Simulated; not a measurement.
# Cu2Ga2Se4, BLYP with spin-orbit coupling: a self-consistent calculation at fixed positions

Program: an electronic-structure code (development build), plane waves with its own PAW datasets. The cell matches entry 1563485 of the Crystallography Open Database, at 1.004 times its volume per atom.

## Input

Lengths are in Å, energies in eV and positions fractional. Keys for the starting density, mixing and convergence are left out.

```yaml
crystal:
  lattice:
    - [0.0, 5.627552, 0.0]
    - [5.627552, 0.0, 0.0]
    - [2.813776, 2.813776, -5.521292]
  atoms:
    - { symbol: Cu, position: [0.0, 0.0, 0.0], spin: 1, spin_axis: [0.41344, 0.41344, -0.81126] }
    - { symbol: Cu, position: [0.75, 0.25, 0.5], spin: 1, spin_axis: [0.41344, 0.41344, -0.81126] }
    - { symbol: Ga, position: [0.5, 0.5, 0.0] }
    - { symbol: Ga, position: [0.25, 0.75, 0.5] }
    - { symbol: Se, position: [0.375, 0.37562, 0.75] }
    - { symbol: Se, position: [0.62438, 0.125, 0.25] }
    - { symbol: Se, position: [0.875, 0.87438, 0.75] }
    - { symbol: Se, position: [0.12562, 0.625, 0.25] }
kpoints:
  mp_grid: { grid: [4, 4, 3], shift: [0.0, 0.0, 0.5] }
magnetization:
  noncollinear: true
  spin_orbit: true
scf:
  occupations: { method: fermi_dirac }
hamiltonian:
  pseudopotentials: { kind: paw_fr }
  xc: blyp
basis:
  ecutwfc: 420
```

## Result

- Free energy: -42780.2842 eV per cell, -5347.5355 eV per atom (its zero depends on the PAW datasets)
- Energy extrapolated to zero smearing: -42780.2839 eV per cell
- Valence electrons: 128
- k-points at the start of the run: 26
- Spin: spinor wavefunctions, with every site's spin moment under 0.01 μB

Electrons near each atom are the smooth valence density's integral over a sphere (radii in Å: Cu 1.40, Ga 1.40, Se 1.40). The spheres may overlap, only waves up to 11 Å⁻¹ are summed, and the values aren't ionic charges.

| Atom | Electrons |
|---|---|
| Cu 1 | 18.58 |
| Cu 2 | 18.58 |
| Ga 3 | 12.14 |
| Ga 4 | 12.14 |
| Se 5 | 15.17 |
| Se 6 | 15.17 |
| Se 7 | 15.17 |
| Se 8 | 15.17 |

Long-wave Fourier components of the smooth valence density, as its integral over the cell times exp(-iG·r), in electrons:

| h k l | d, Å | Re | Im |
|---|---|---|---|
| 0 1 0 | 5.014 | 5.96 | -5.96 |
| 1 0 0 | 5.014 | 5.96 | 5.96 |
| 0 1 1 | 5.014 | 5.97 | 5.96 |
| 1 0 1 | 5.014 | 5.96 | -5.97 |
| 1 1 0 | 3.228 | 48.9 | 45.7 |
| 1 -1 1 | 3.228 | 48.9 | 45.7 |
| 1 -1 -1 | 3.228 | 48.9 | -45.7 |
| 1 1 2 | 3.228 | 48.9 | -45.7 |
| 0 1 2 | 3.080 | 5.72 | -5.72 |
| 0 1 -1 | 3.080 | 5.72 | 5.72 |
| 1 0 2 | 3.080 | 5.72 | 5.72 |
| 1 0 -1 | 3.080 | 5.72 | -5.72 |
| 0 2 1 | 2.814 | 4.03 | 0.00 |
| 2 0 1 | 2.814 | 4.03 | 0.00 |

This state isn't known to be the ground state.
